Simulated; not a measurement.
# K4Se8Nb4, PBE: a self-consistent calculation at fixed positions

Program: an electronic-structure code (development build), plane waves with its own PAW datasets. The cell is a slab in vacuum. It was generated, and needn't be a real material.

## Input

Lengths are in Å, energies in eV and positions fractional. Keys for the starting density, mixing and convergence are left out.

```yaml
crystal:
  lattice:
    - [3.440864, 0.0, 0.0]
    - [-1.020211, -17.66848, 0.0]
    - [0.0, 0.0, 17.503143]
  atoms:
    - { symbol: K, position: [0.920495, 0.9946, 0.024982] }
    - { symbol: K, position: [0.459516, 0.022486, 0.182561] }
    - { symbol: K, position: [0.765096, 0.526557, 0.113056] }
    - { symbol: K, position: [0.201282, 0.542806, 0.2732] }
    - { symbol: Se, position: [0.069837, 0.164015, 0.113012] }
    - { symbol: Se, position: [0.474808, 0.191704, 0.287646] }
    - { symbol: Se, position: [0.277842, 0.675382, 0.14613] }
    - { symbol: Se, position: [0.760467, 0.700128, 0.310639] }
    - { symbol: Se, position: [0.086407, 0.358107, 0.074431] }
    - { symbol: Se, position: [0.639306, 0.383967, 0.242939] }
    - { symbol: Se, position: [0.252061, 0.85911, 0.091882] }
    - { symbol: Se, position: [0.846047, 0.902158, 0.27716] }
    - { symbol: Nb, position: [0.535149, 0.258202, 0.151797] }
    - { symbol: Nb, position: [0.063851, 0.298346, 0.3188] }
    - { symbol: Nb, position: [0.863363, 0.77005, 0.05043] }
    - { symbol: Nb, position: [0.342721, 0.788151, 0.228726] }
kpoints:
  mp_grid: { grid: [5, 1, 1], shift: [0.5, 0.5, 0.0] }
magnetization:
  spin_polarized: false
scf:
  occupations: { method: fermi_dirac }
  lower_state_search: "off"
hamiltonian:
  pseudopotentials: { kind: paw }
  xc: pbe
basis:
  ecutwfc: 420
```

## Result

- Free energy: -68117.7436 eV per cell, -4257.3590 eV per atom (its zero depends on the PAW datasets)
- Energy extrapolated to zero smearing: -68117.5753 eV per cell
- Valence electrons: 216
- k-points at the start of the run: 3
- Spin: not polarised

Electrons near each atom are the smooth valence density's integral over a sphere (radii in Å: K 1.40, Se 1.40, Nb 1.40). The spheres may overlap, only waves up to 11 Å⁻¹ are summed, and the values aren't ionic charges.

| Atom | Electrons |
|---|---|
| K 1 | 7.86 |
| K 2 | 7.89 |
| K 3 | 7.86 |
| K 4 | 7.86 |
| Se 5 | 15.24 |
| Se 6 | 15.12 |
| Se 7 | 15.11 |
| Se 8 | 14.96 |
| Se 9 | 14.90 |
| Se 10 | 15.10 |
| Se 11 | 15.52 |
| Se 12 | 14.95 |
| Nb 13 | 11.28 |
| Nb 14 | 11.24 |
| Nb 15 | 11.46 |
| Nb 16 | 11.17 |

Long-wave Fourier components of the smooth valence density, as its integral over the cell times exp(-iG·r), in electrons:

| h k l | d, Å | Re | Im |
|---|---|---|---|
| 0 1 0 | 17.669 | 3.49 | 2.35 |
| 0 0 1 | 17.503 | 70.7 | -162 |
| 0 1 1 | 12.435 | 7.36 | 7.40 |
| 0 1 -1 | 12.435 | 10.1 | 2.53 |
| 0 2 0 | 8.834 | -52.6 | 22.6 |
| 0 0 2 | 8.752 | -58.4 | -61.5 |
| 0 2 1 | 7.887 | 3.85 | 53.9 |
| 0 2 -1 | 7.887 | -21.9 | -30.4 |
| 0 1 2 | 7.842 | 10.1 | 0.49 |
| 0 1 -2 | 7.842 | 7.54 | 9.07 |
| 0 2 2 | 6.217 | 21.3 | 8.89 |
| 0 2 -2 | 6.217 | 13.4 | -6.70 |
| 0 3 0 | 5.889 | 4.90 | 2.94 |
| 0 0 3 | 5.834 | 7.34 | -2.01 |

This state isn't known to be the ground state.
